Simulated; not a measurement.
# C2HgN2Se2, r2SCAN: a self-consistent calculation at fixed positions

Program: an electronic-structure code (development build), plane waves with its own PAW datasets. The cell is a known structure type with other elements put in, at an estimated volume. It was generated, and needn't be a real material.

## Input

Lengths are in Å, energies in eV and positions fractional. Keys for the starting density, mixing and convergence are left out.

```yaml
crystal:
  lattice:
    - [0.0, 4.144217, 0.0]
    - [5.576545, -2.072108, 0.0]
    - [0.607145, 0.0, -6.569742]
  atoms:
    - { symbol: C, position: [0.2597, 0.5194, 0.7739] }
    - { symbol: C, position: [0.7403, 0.4806, 0.2261] }
    - { symbol: Hg, position: [0.0, 0.0, 0.0] }
    - { symbol: "N", position: [0.358, 0.716, 0.8362] }
    - { symbol: "N", position: [0.642, 0.284, 0.1638] }
    - { symbol: Se, position: [0.1269, 0.2538, 0.6778] }
    - { symbol: Se, position: [0.8731, 0.7462, 0.3222] }
kpoints:
  mp_grid: { grid: [5, 3, 3], shift: [0.0, 0.0, 0.0] }
magnetization:
  spin_polarized: false
scf:
  occupations: { method: fermi_dirac, width: 0.0515 }
  lower_state_search: "off"
hamiltonian:
  pseudopotentials: { kind: paw }
  xc: r2scan
basis:
  ecutwfc: 500
```

## Result

- Free energy: -26053.6064 eV per cell, -3721.9438 eV per atom (its zero depends on the PAW datasets)
- Energy extrapolated to zero smearing: -26053.6064 eV per cell
- Valence electrons: 70
- k-points at the start of the run: 23
- Spin: not polarised

Electrons near each atom are the smooth valence density's integral over a sphere (radii in Å: C 1.06, Hg 1.40, N 1.02, Se 1.40). The spheres may overlap, only waves up to 11 Å⁻¹ are summed, and the values aren't ionic charges.

| Atom | Electrons |
|---|---|
| C 1 | 4.81 |
| C 2 | 4.81 |
| Hg 3 | 18.58 |
| N 4 | 5.19 |
| N 5 | 5.19 |
| Se 6 | 15.59 |
| Se 7 | 15.59 |

Long-wave Fourier components of the smooth valence density, as the integral over the cell of the density times exp(-iG·r), in electrons:

| h k l | d, Å | Re | Im |
|---|---|---|---|
| 0 0 1 | 6.570 | 11.0 | 0.00 |
| 0 1 0 | 5.553 | 7.97 | 0.00 |
| 0 1 1 | 4.447 | 30.1 | 0.00 |
| 0 1 -1 | 4.061 | -1.66 | 0.00 |
| 1 0 0 | 3.883 | 26.7 | 0.00 |
| 1 -1 0 | 3.883 | 26.7 | 0.00 |
| 1 0 1 | 3.391 | 28.9 | 0.00 |
| 1 -1 -1 | 3.391 | 28.9 | 0.00 |
| 1 0 -1 | 3.296 | -20.3 | 0.00 |
| 1 -1 1 | 3.296 | -20.3 | 0.00 |
| 0 0 2 | 3.285 | -8.84 | 0.00 |
| 0 1 2 | 2.949 | -5.48 | 0.00 |
| 0 2 0 | 2.776 | -11.0 | 0.00 |
| 1 1 0 | 2.761 | 2.87 | 0.00 |

This state isn't known to be the ground state.
